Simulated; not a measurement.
# Sb6Al2C6N, PBE: a self-consistent calculation at fixed positions

Program: an electronic-structure code (development build), plane waves with its own PAW datasets. The cell is a crystal's, with a point defect. It was generated, and needn't be a real material.

## Input

Lengths are in Å, energies in eV and positions fractional. Keys for the starting density, mixing and convergence are left out.

```yaml
crystal:
  lattice:
    - [7.027043, -0.134659, 0.035112]
    - [-0.068324, 3.633784, 0.014127]
    - [0.04977, 0.039467, 10.128898]
  atoms:
    - { symbol: Sb, position: [0.517782, 0.537811, 0.203685] }
    - { symbol: Sb, position: [0.034169, 0.485218, 0.199831] }
    - { symbol: Sb, position: [0.007048, 0.506038, 0.795225] }
    - { symbol: Sb, position: [0.492735, 0.495725, 0.807422] }
    - { symbol: Sb, position: [0.244144, 0.99614, 0.460281] }
    - { symbol: Sb, position: [0.743218, 0.989186, 0.543642] }
    - { symbol: Al, position: [0.235273, 0.023388, 0.003007] }
    - { symbol: Al, position: [0.745836, 0.981709, 0.973163] }
    - { symbol: C, position: [0.481524, 0.511496, 0.566408] }
    - { symbol: C, position: [0.994695, 0.490968, 0.559426] }
    - { symbol: C, position: [0.973088, 0.468655, 0.426388] }
    - { symbol: C, position: [0.540158, 0.495322, 0.438122] }
    - { symbol: C, position: [0.244453, 0.004779, 0.182745] }
    - { symbol: C, position: [0.762687, 0.009009, 0.786056] }
    - { symbol: "N", position: [0.864459, 0.957737, 0.304777] }
kpoints:
  mp_grid: { grid: [3, 5, 2], shift: [0.5, 0.5, 0.0] }
magnetization:
  spin_polarized: false
scf:
  occupations: { method: fermi_dirac, width: 0.1204 }
  lower_state_search: "off"
hamiltonian:
  pseudopotentials: { kind: paw }
  xc: pbe
total_charge: -1
basis:
  ecutwfc: 420
```

## Result

- Free energy: -41838.9678 eV per cell, -2789.2645 eV per atom (its zero depends on the PAW datasets)
- Energy extrapolated to zero smearing: -41838.7831 eV per cell
- Valence electrons: 126
- k-points at the start of the run: 16
- Spin: not polarised

Electrons near each atom are the smooth valence density's integral over a sphere (radii in Å: Sb 1.40, Al 1.40, C 1.06, N 1.02). The spheres may overlap, only waves up to 11 Å⁻¹ are summed, and the values aren't ionic charges.

| Atom | Electrons |
|---|---|
| Sb 1 | 12.90 |
| Sb 2 | 13.11 |
| Sb 3 | 13.01 |
| Sb 4 | 12.99 |
| Sb 5 | 12.91 |
| Sb 6 | 13.01 |
| Al 7 | 2.37 |
| Al 8 | 2.22 |
| C 9 | 4.03 |
| C 10 | 4.08 |
| C 11 | 4.01 |
| C 12 | 4.04 |
| C 13 | 3.74 |
| C 14 | 3.65 |
| N 15 | 4.51 |

Long-wave Fourier components of the smooth valence density, as its integral over the cell times exp(-iG·r), in electrons:

| h k l | d, Å | Re | Im |
|---|---|---|---|
| 0 0 1 | 10.128 | -17.9 | -4.00 |
| 1 0 0 | 7.023 | 3.43 | 2.17 |
| 1 0 1 | 5.799 | -11.0 | -6.30 |
| 1 0 -1 | 5.744 | 8.11 | -0.86 |
| 0 0 2 | 5.064 | -14.7 | 2.70 |
| 1 0 2 | 4.128 | 0.60 | -0.16 |
| 1 0 -2 | 4.088 | -6.54 | -2.06 |
| 0 1 0 | 3.632 | -19.7 | 2.64 |
| 2 0 0 | 3.511 | 21.1 | -3.72 |
| 0 1 1 | 3.427 | -17.3 | -3.41 |
| 0 1 -1 | 3.410 | -20.8 | 2.60 |
| 0 0 3 | 3.376 | -47.6 | 2.30 |
| 2 0 1 | 3.328 | 14.7 | -1.06 |
| 2 0 -1 | 3.307 | 21.3 | -2.93 |

This state isn't known to be the ground state.
